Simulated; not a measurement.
# TeSe, r2SCAN: a self-consistent calculation at fixed positions

Program: an electronic-structure code (development build), plane waves with its own PAW datasets. The cell is a known structure type with other elements put in, then strained and with its atoms displaced. It was generated, and needn't be a real material.

## Input

Lengths are in Å, energies in eV and positions fractional. Keys for the starting density, mixing and convergence are left out.

```yaml
crystal:
  lattice:
    - [-0.030891, 3.057137, 3.052114]
    - [3.06773, -0.001831, 3.023054]
    - [3.072712, 3.033059, -0.006813]
  atoms:
    - { symbol: Te, position: [0.015082, 0.976392, 0.030754] }
    - { symbol: Se, position: [0.222267, 0.223676, 0.275475] }
kpoints:
  mp_grid: { grid: [5, 5, 5], shift: [0.0, 0.5, 0.5] }
magnetization:
  spin_polarized: false
scf:
  occupations: { method: fermi_dirac }
  lower_state_search: "off"
hamiltonian:
  pseudopotentials: { kind: paw }
  xc: r2scan
basis:
  ecutwfc: 500
```

## Result

- Free energy: -12471.2194 eV per cell, -6235.6097 eV per atom (its zero depends on the PAW datasets)
- Energy extrapolated to zero smearing: -12471.2033 eV per cell
- Valence electrons: 32
- k-points at the start of the run: 63
- Spin: not polarised

Electrons near each atom are the smooth valence density's integral over a sphere (radii in Å: Te 1.40, Se 1.40). The spheres may overlap, only waves up to 11 Å⁻¹ are summed, and the values aren't ionic charges.

| Atom | Electrons |
|---|---|
| Te 1 | 14.16 |
| Se 2 | 15.14 |

Long-wave Fourier components of the smooth valence density, as its integral over the cell times exp(-iG·r), in electrons:

| h k l | d, Å | Re | Im |
|---|---|---|---|
| 1 0 0 | 3.563 | 12.6 | -12.8 |
| 0 0 1 | 3.525 | 8.49 | -13.8 |
| 0 1 0 | 3.518 | 12.4 | -10.2 |
| 1 1 1 | 3.515 | 8.34 | 10.2 |
| 0 1 1 | 3.085 | -1.48 | -0.51 |
| 1 0 1 | 3.046 | -1.89 | -2.91 |
| 1 1 0 | 3.041 | -0.86 | -3.20 |
| 1 0 -1 | 2.179 | 14.6 | 3.43 |
| 1 -1 0 | 2.177 | 14.9 | -1.52 |
| 2 1 1 | 2.160 | 14.3 | 1.39 |
| 1 1 2 | 2.159 | 14.7 | -2.00 |
| 1 2 1 | 2.153 | 14.6 | 2.92 |
| 0 1 -1 | 2.144 | 14.1 | 4.86 |
| 1 -1 -1 | 1.867 | 4.21 | 6.87 |

This state isn't known to be the ground state.
